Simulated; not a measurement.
# Sb4As2Se4, PBE: a self-consistent calculation at fixed positions

Program: an electronic-structure code (development build), plane waves with its own PAW datasets. The cell is a known structure type with other elements put in, at an estimated volume. It was generated, and needn't be a real material.

## Input

Lengths are in Å, energies in eV and positions fractional. Keys for the starting density, mixing and convergence are left out.

```yaml
crystal:
  lattice:
    - [0.0, 4.078071, 0.0]
    - [5.536658, -2.039035, 0.0]
    - [-0.048578, 2.039035, -11.636397]
  atoms:
    - { symbol: Sb, position: [0.9548, 0.7341, 0.8245] }
    - { symbol: Sb, position: [0.0452, 0.2659, 0.1755] }
    - { symbol: Sb, position: [0.8119, 0.2259, 0.6021] }
    - { symbol: Sb, position: [0.1881, 0.7741, 0.3979] }
    - { symbol: As, position: [0.3942, 0.7728, 0.9844] }
    - { symbol: As, position: [0.6058, 0.2272, 0.0156] }
    - { symbol: Se, position: [0.2114, 0.1852, 0.7624] }
    - { symbol: Se, position: [0.7886, 0.8148, 0.2376] }
    - { symbol: Se, position: [0.5937, 0.779, 0.5916] }
    - { symbol: Se, position: [0.4063, 0.221, 0.4084] }
kpoints:
  mp_grid: { grid: [5, 3, 2], shift: [0.5, 0.0, 0.0] }
magnetization:
  spin_polarized: false
scf:
  occupations: { method: methfessel_paxton, width: 0.155 }
  lower_state_search: "off"
hamiltonian:
  pseudopotentials: { kind: paw }
  xc: pbe
basis:
  ecutwfc: 420
```

## Result

- Free energy: -57527.7657 eV per cell, -5752.7766 eV per atom (its zero depends on the PAW datasets)
- Energy extrapolated to zero smearing: -57527.7659 eV per cell
- Valence electrons: 154
- k-points at the start of the run: 16
- Spin: not polarised

Electrons near each atom are the smooth valence density's integral over a sphere (radii in Å: Sb 1.40, As 1.40, Se 1.40). The spheres may overlap, only waves up to 11 Å⁻¹ are summed, and the values aren't ionic charges.

| Atom | Electrons |
|---|---|
| Sb 1 | 12.99 |
| Sb 2 | 12.99 |
| Sb 3 | 13.00 |
| Sb 4 | 13.00 |
| As 5 | 13.89 |
| As 6 | 13.89 |
| Se 7 | 15.01 |
| Se 8 | 15.01 |
| Se 9 | 15.04 |
| Se 10 | 15.04 |

Long-wave Fourier components of the smooth valence density, as its integral over the cell times exp(-iG·r), in electrons:

| h k l | d, Å | Re | Im |
|---|---|---|---|
| 0 0 1 | 11.636 | -4.74 | 0.00 |
| 0 0 2 | 5.818 | 1.66 | 0.00 |
| 0 1 0 | 5.537 | 21.2 | 0.00 |
| 0 1 -1 | 5.008 | -4.44 | 0.00 |
| 0 1 1 | 4.992 | -2.95 | 0.00 |
| 0 1 -2 | 4.019 | 13.1 | 0.00 |
| 0 1 2 | 4.003 | -18.1 | 0.00 |
| 0 0 3 | 3.879 | 6.64 | 0.00 |
| 1 0 0 | 3.777 | -4.70 | 0.00 |
| 1 -1 1 | 3.777 | -4.70 | 0.00 |
| 1 0 1 | 3.775 | 3.59 | 0.00 |
| 1 -1 0 | 3.775 | 3.59 | 0.00 |
| 1 0 -1 | 3.434 | 1.02 | 0.00 |
| 1 -1 2 | 3.434 | 1.02 | 0.00 |

This state isn't known to be the ground state.
